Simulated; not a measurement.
# F8Ba2Cu2, r2SCAN: a self-consistent calculation at fixed positions

Program: an electronic-structure code (development build), plane waves with its own PAW datasets. The cell matches entry 1534092 of the Crystallography Open Database, at 1.042 times its volume per atom.

## Input

Lengths are in Å, energies in eV and positions fractional. Keys for the starting density, mixing and convergence are left out.

```yaml
crystal:
  lattice:
    - [2.26877267, 7.08205803, 0.0]
    - [2.26877267, -7.08205803, 0.0]
    - [0.0, 0.0, -5.62732667]
  atoms:
    - { symbol: F, position: [0.9321, 0.0679, 0.965] }
    - { symbol: F, position: [0.0679, 0.9321, 0.465] }
    - { symbol: F, position: [0.4812, 0.5188, 0.6635] }
    - { symbol: F, position: [0.5188, 0.4812, 0.1635] }
    - { symbol: F, position: [0.302, 0.698, 0.7573] }
    - { symbol: F, position: [0.698, 0.302, 0.2573] }
    - { symbol: F, position: [0.3291, 0.6709, 0.245] }
    - { symbol: F, position: [0.6709, 0.3291, 0.745] }
    - { symbol: Ba, position: [0.137, 0.863, 0.0] }
    - { symbol: Ba, position: [0.863, 0.137, 0.5] }
    - { symbol: Cu, position: [0.4074, 0.5926, 0.9761] }
    - { symbol: Cu, position: [0.5926, 0.4074, 0.4761] }
kpoints:
  mp_grid: { grid: [4, 4, 3], shift: [0.5, 0.5, 0.5] }
magnetization:
  spin_polarized: false
scf:
  occupations: { method: fermi_dirac }
  lower_state_search: "off"
hamiltonian:
  pseudopotentials: { kind: paw }
  xc: r2scan
basis:
  ecutwfc: 500
```

## Result

- Free energy: -31681.7739 eV per cell, -2640.1478 eV per atom (its zero depends on the PAW datasets)
- Energy extrapolated to zero smearing: -31681.7022 eV per cell
- Valence electrons: 114
- k-points at the start of the run: 12
- Spin: not polarised

Electrons near each atom are the smooth valence density's integral over a sphere (radii in Å: F 0.96, Ba 1.40, Cu 1.40). The spheres may overlap, only waves up to 11 Å⁻¹ are summed, and the values aren't ionic charges.

| Atom | Electrons |
|---|---|
| F 1 | 6.70 |
| F 2 | 6.70 |
| F 3 | 6.74 |
| F 4 | 6.74 |
| F 5 | 6.73 |
| F 6 | 6.73 |
| F 7 | 6.74 |
| F 8 | 6.74 |
| Ba 9 | 7.29 |
| Ba 10 | 7.29 |
| Cu 11 | 18.89 |
| Cu 12 | 18.89 |

Long-wave Fourier components of the smooth valence density, as its integral over the cell times exp(-iG·r), in electrons:

| h k l | d, Å | Re | Im |
|---|---|---|---|
| 1 -1 0 | 7.082 | 15.7 | 0.00 |
| 1 -1 1 | 4.406 | -6.20 | 27.0 |
| 1 -1 -1 | 4.406 | 6.20 | 27.0 |
| 0 1 0 | 4.321 | -30.9 | 0.00 |
| 1 0 0 | 4.321 | -30.9 | 0.00 |
| 2 -2 0 | 3.541 | -22.4 | 0.00 |
| 0 1 1 | 3.427 | -3.40 | 18.3 |
| 0 1 -1 | 3.427 | 3.40 | 18.3 |
| 1 0 1 | 3.427 | 3.40 | -18.3 |
| 1 0 -1 | 3.427 | -3.40 | -18.3 |
| 1 -2 0 | 3.272 | 12.1 | 0.00 |
| 2 -1 0 | 3.272 | 12.1 | 0.00 |
| 2 -2 1 | 2.997 | -9.30 | 30.1 |
| 2 -2 -1 | 2.997 | 9.30 | 30.1 |

This state isn't known to be the ground state.
